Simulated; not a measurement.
# Cd6As4, PBEsol: a self-consistent calculation at fixed positions

Program: an electronic-structure code (development build), plane waves with its own PAW datasets. The cell is disordered. It was generated, and needn't be a real material.

## Input

Lengths are in Å, energies in eV and positions fractional. Keys for the starting density, mixing and convergence are left out.

```yaml
crystal:
  lattice:
    - [5.230755, -1.224977, 0.878185]
    - [1.09521, 5.524551, -0.380215]
    - [0.988551, -0.75328, 6.395117]
  atoms:
    - { symbol: Cd, position: [0.881341, 0.263404, 0.967444] }
    - { symbol: Cd, position: [0.815941, 0.735238, 0.926634] }
    - { symbol: Cd, position: [0.399164, 0.417365, 0.972126] }
    - { symbol: Cd, position: [0.670686, 0.600481, 0.346553] }
    - { symbol: Cd, position: [0.295252, 0.950034, 0.754053] }
    - { symbol: Cd, position: [0.825362, 0.991027, 0.594366] }
    - { symbol: As, position: [0.533342, 0.03757, 0.262821] }
    - { symbol: As, position: [0.042744, 0.254902, 0.298811] }
    - { symbol: As, position: [0.14312, 0.824891, 0.153009] }
    - { symbol: As, position: [0.159733, 0.636734, 0.470999] }
kpoints:
  mp_grid: { grid: [4, 3, 3], shift: [0.5, 0.0, 0.0] }
magnetization:
  spin_polarized: false
scf:
  occupations: { method: fermi_dirac }
  lower_state_search: "off"
hamiltonian:
  pseudopotentials: { kind: paw }
  xc: pbesol
basis:
  ecutwfc: 420
```

## Result

- Free energy: -68351.8410 eV per cell, -6835.1841 eV per atom (its zero depends on the PAW datasets)
- Energy extrapolated to zero smearing: -68351.7741 eV per cell
- Valence electrons: 180
- k-points at the start of the run: 18
- Spin: not polarised

Electrons near each atom are the smooth valence density's integral over a sphere (radii in Å: Cd 1.40, As 1.40). The spheres may overlap, only waves up to 11 Å⁻¹ are summed, and the values aren't ionic charges.

| Atom | Electrons |
|---|---|
| Cd 1 | 19.05 |
| Cd 2 | 19.02 |
| Cd 3 | 18.91 |
| Cd 4 | 18.94 |
| Cd 5 | 18.97 |
| Cd 6 | 19.03 |
| As 7 | 14.06 |
| As 8 | 14.35 |
| As 9 | 14.36 |
| As 10 | 14.29 |

Long-wave Fourier components of the smooth valence density, as its integral over the cell times exp(-iG·r), in electrons:

| h k l | d, Å | Re | Im |
|---|---|---|---|
| 0 0 1 | 6.086 | 16.0 | -11.6 |
| 0 1 0 | 5.581 | 11.4 | 13.4 |
| 1 0 0 | 5.138 | 15.2 | 9.48 |
| 1 0 1 | 4.771 | 0.00 | 1.92 |
| 0 1 -1 | 4.443 | -8.14 | -32.0 |
| 0 1 1 | 3.848 | -15.3 | 2.96 |
| 1 -1 1 | 3.836 | 12.8 | -7.93 |
| 1 1 0 | 3.790 | 6.48 | -2.53 |
| 1 -1 0 | 3.771 | 5.41 | 0.74 |
| 1 1 1 | 3.448 | -5.13 | 2.08 |
| 1 0 -1 | 3.413 | -3.30 | -2.57 |
| 1 0 2 | 3.101 | 1.97 | 9.33 |
| 0 0 2 | 3.043 | 7.86 | 23.2 |
| 1 1 -1 | 3.027 | 10.7 | -8.36 |

This state isn't known to be the ground state.
